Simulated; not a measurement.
# Cs2NbCl6, a composed functional: a self-consistent calculation at fixed positions

Program: an electronic-structure code (development build), plane waves with its own PAW datasets. The cell is a known structure type with other elements put in, at an estimated volume. It was generated, and needn't be a real material.

## Input

Lengths are in Å, energies in eV and positions fractional. Keys for the starting density, mixing and convergence are left out.

```yaml
crystal:
  lattice:
    - [0.0, 5.081608, 5.081608]
    - [5.081608, 0.0, 5.081608]
    - [5.081608, 5.081608, 0.0]
  atoms:
    - { symbol: Cs, position: [0.25, 0.25, 0.25] }
    - { symbol: Cs, position: [0.75, 0.75, 0.75] }
    - { symbol: Nb, position: [0.0, 0.0, 0.0] }
    - { symbol: Cl, position: [0.7669, 0.2331, 0.2331] }
    - { symbol: Cl, position: [0.2331, 0.7669, 0.2331] }
    - { symbol: Cl, position: [0.2331, 0.7669, 0.7669] }
    - { symbol: Cl, position: [0.7669, 0.2331, 0.7669] }
    - { symbol: Cl, position: [0.2331, 0.2331, 0.7669] }
    - { symbol: Cl, position: [0.7669, 0.7669, 0.2331] }
kpoints:
  mp_grid: { grid: [2, 2, 2], shift: [0, 0, 0] }
magnetization:
  spin_polarized: false
scf:
  occupations: { method: fermi_dirac }
hamiltonian:
  pseudopotentials: { kind: paw }
  xc: { exchange: pbesol, correlation: pbesol, exx: { coeff: 0.253 } }
total_charge: 2
basis:
  ecutwfc: 420
```

## Result

The hybrid ran on the mesh above. Its free energy and density were then corrected to a 3×3×3 mesh, by adding the change that a PBEsol run showed between the two meshes.

- Free energy: -22166.5816 eV per cell, -2462.9535 eV per atom (its zero depends on the PAW datasets)
- Valence electrons: 71
- k-points at the start of the run: 3
- Spin: not polarised

Electrons near each atom are the smooth valence density's integral over a sphere (radii in Å: Cs 1.40, Nb 1.40, Cl 1.28). The spheres may overlap, only waves up to 11 Å⁻¹ are summed, and the values aren't ionic charges.

| Atom | Electrons |
|---|---|
| Cs 1 | 6.64 |
| Cs 2 | 6.64 |
| Nb 3 | 11.15 |
| Cl 4 | 6.13 |
| Cl 5 | 6.13 |
| Cl 6 | 6.13 |
| Cl 7 | 6.13 |
| Cl 8 | 6.13 |
| Cl 9 | 6.13 |

Long-wave Fourier components of the smooth valence density, as its integral over the cell times exp(-iG·r), in electrons:

| h k l | d, Å | Re | Im |
|---|---|---|---|
| 0 0 1 | 5.868 | 14.1 | 0.00 |
| 0 1 0 | 5.868 | 14.1 | 0.00 |
| 1 0 0 | 5.868 | 14.1 | 0.00 |
| 1 1 1 | 5.868 | 14.1 | 0.00 |
| 0 1 1 | 5.082 | 9.11 | 0.00 |
| 1 0 1 | 5.082 | 9.11 | 0.00 |
| 1 1 0 | 5.082 | 9.11 | 0.00 |
| 0 1 -1 | 3.593 | 7.73 | 0.00 |
| 1 0 -1 | 3.593 | 7.73 | 0.00 |
| 1 1 2 | 3.593 | 7.73 | 0.00 |
| 1 2 1 | 3.593 | 7.73 | 0.00 |
| 1 -1 0 | 3.593 | 7.73 | 0.00 |
| 2 1 1 | 3.593 | 7.73 | 0.00 |
| 0 1 2 | 3.064 | 5.87 | 0.00 |

This state isn't known to be the ground state.
